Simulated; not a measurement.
# Cd2W2F8, PBE +U: a self-consistent calculation at fixed positions

Program: an electronic-structure code (development build), plane waves with its own PAW datasets. The cell is a known structure type with other elements put in, at an estimated volume. It was generated, and needn't be a real material.

## Input

Lengths are in Å, energies in eV and positions fractional. Keys for the starting density, mixing and convergence are left out.

```yaml
crystal:
  lattice:
    - [5.235249, 0.0, 0.0]
    - [0.0, 6.095095, 0.0]
    - [-0.138129, 0.0, 5.274958]
  atoms:
    - { symbol: Cd, position: [0.5, 0.6979, 0.25] }
    - { symbol: Cd, position: [0.5, 0.3021, 0.75] }
    - { symbol: W, position: [0.0, 0.1784, 0.25] }
    - { symbol: W, position: [0.0, 0.8216, 0.75] }
    - { symbol: F, position: [0.203, 0.096, 0.952] }
    - { symbol: F, position: [0.797, 0.096, 0.548] }
    - { symbol: F, position: [0.797, 0.904, 0.048] }
    - { symbol: F, position: [0.203, 0.904, 0.452] }
    - { symbol: F, position: [0.241, 0.371, 0.382] }
    - { symbol: F, position: [0.759, 0.371, 0.118] }
    - { symbol: F, position: [0.759, 0.629, 0.618] }
    - { symbol: F, position: [0.241, 0.629, 0.882] }
kpoints:
  mp_grid: { grid: [4, 3, 4], shift: [0.0, 0.5, 0.0] }
magnetization:
  spin_polarized: false
scf:
  occupations: { method: fermi_dirac, width: 0.0416 }
  lower_state_search: "off"
hamiltonian:
  pseudopotentials: { kind: paw }
  xc: pbe
  hubbard:
    projectors: all-electron-ortho-atomic
    sites: [{ species: W, l: d, u_eff: 2.5 }]
basis:
  ecutwfc: 420
```

## Result

- Free energy: -43732.8870 eV per cell, -3644.4073 eV per atom (its zero depends on the PAW datasets)
- Energy extrapolated to zero smearing: -43732.8686 eV per cell
- Valence electrons: 124
- k-points at the start of the run: 20
- Spin: not polarised

Electrons near each atom are the smooth valence density's integral over a sphere (radii in Å: Cd 1.40, W 1.40, F 0.96). The spheres may overlap, only waves up to 11 Å⁻¹ are summed, and the values aren't ionic charges.

| Atom | Electrons |
|---|---|
| Cd 1 | 18.68 |
| Cd 2 | 18.68 |
| W 3 | 13.16 |
| W 4 | 13.16 |
| F 5 | 6.77 |
| F 6 | 6.77 |
| F 7 | 6.77 |
| F 8 | 6.77 |
| F 9 | 6.80 |
| F 10 | 6.80 |
| F 11 | 6.80 |
| F 12 | 6.80 |

Eigenvalues of the Hubbard occupation matrices (for one spin):

- W 3 5d: 0.19 0.22 0.24 0.48 0.98
- W 4 5d: 0.19 0.22 0.24 0.48 0.98

Long-wave Fourier components of the smooth valence density, as its integral over the cell times exp(-iG·r), in electrons:

| h k l | d, Å | Re | Im |
|---|---|---|---|
| 0 1 0 | 6.095 | 2.10 | 0.00 |
| 1 0 0 | 5.234 | -3.76 | 0.00 |
| 0 1 1 | 3.989 | 5.17 | 0.00 |
| 0 1 -1 | 3.989 | -5.17 | 0.00 |
| 1 1 0 | 3.971 | 23.1 | 0.00 |
| 1 -1 0 | 3.971 | 23.1 | 0.00 |
| 1 1 -1 | 3.203 | 40.7 | 0.00 |
| 1 -1 -1 | 3.203 | -40.7 | 0.00 |
| 1 1 1 | 3.143 | -39.0 | 0.00 |
| 1 -1 1 | 3.143 | 39.0 | 0.00 |
| 0 2 0 | 3.047 | -24.3 | 0.00 |
| 0 2 1 | 2.639 | -5.64 | 0.00 |
| 0 2 -1 | 2.639 | 5.64 | 0.00 |
| 0 0 2 | 2.638 | -18.6 | 0.00 |

This state isn't known to be the ground state.
